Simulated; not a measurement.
# Li2PdSb, HSE06: a self-consistent calculation at fixed positions

Program: an electronic-structure code (development build), plane waves with its own PAW datasets. The cell is a known structure type with other elements put in, at an estimated volume. It was generated, and needn't be a real material.

## Input

Lengths are in Å, energies in eV and positions fractional. Keys for the starting density, mixing and convergence are left out.

```yaml
crystal:
  lattice:
    - [0.0, 3.302902, 3.302902]
    - [3.302902, 0.0, 3.302902]
    - [3.302902, 3.302902, 0.0]
  atoms:
    - { symbol: Li, position: [0.25, 0.25, 0.25] }
    - { symbol: Li, position: [0.5, 0.5, 0.5] }
    - { symbol: Pd, position: [0.75, 0.75, 0.75] }
    - { symbol: Sb, position: [0.0, 0.0, 0.0] }
kpoints:
  mp_grid: { grid: [3, 3, 3], shift: [0, 0, 0] }
magnetization:
  spin_polarized: false
scf:
  occupations: { method: fermi_dirac, width: 0.1437 }
hamiltonian:
  pseudopotentials: { kind: paw }
  xc: hse06
basis:
  ecutwfc: 420
```

## Result

The hybrid ran on the mesh above. Its free energy and density were then corrected to a 5×5×5 mesh, by adding the change that a PBE run showed between the two meshes.

- Free energy: -13876.4148 eV per cell, -3469.1037 eV per atom (its zero depends on the PAW datasets)
- Valence electrons: 39
- k-points at the start of the run: 4
- Spin: not polarised

Electrons near each atom are the smooth valence density's integral over a sphere (radii in Å: Li 1.40, Pd 1.40, Sb 1.40). The spheres may overlap, only waves up to 11 Å⁻¹ are summed, and the values aren't ionic charges.

| Atom | Electrons |
|---|---|
| Li 1 | 2.67 |
| Li 2 | 2.60 |
| Pd 3 | 17.23 |
| Sb 4 | 13.08 |

Long-wave Fourier components of the smooth valence density, as its integral over the cell times exp(-iG·r), in electrons:

| h k l | d, Å | Re | Im |
|---|---|---|---|
| 0 1 0 | 3.814 | 8.45 | 11.6 |
| 1 0 0 | 3.814 | 8.45 | 11.6 |
| 1 1 1 | 3.814 | 8.45 | -11.6 |
| 0 0 1 | 3.814 | 8.45 | 11.6 |
| 1 1 0 | 3.303 | -3.00 | 0.00 |
| 0 1 1 | 3.303 | -3.00 | 0.00 |
| 1 0 1 | 3.303 | -3.00 | 0.00 |
| 1 2 1 | 2.336 | 19.3 | 0.00 |
| 1 -1 0 | 2.336 | 19.3 | 0.00 |
| 2 1 1 | 2.336 | 19.3 | 0.00 |
| 0 1 -1 | 2.336 | 19.3 | 0.00 |
| 1 0 -1 | 2.336 | 19.3 | 0.00 |
| 1 1 2 | 2.336 | 19.3 | 0.00 |
| 0 2 1 | 1.992 | 4.31 | -5.87 |

This state isn't known to be the ground state.
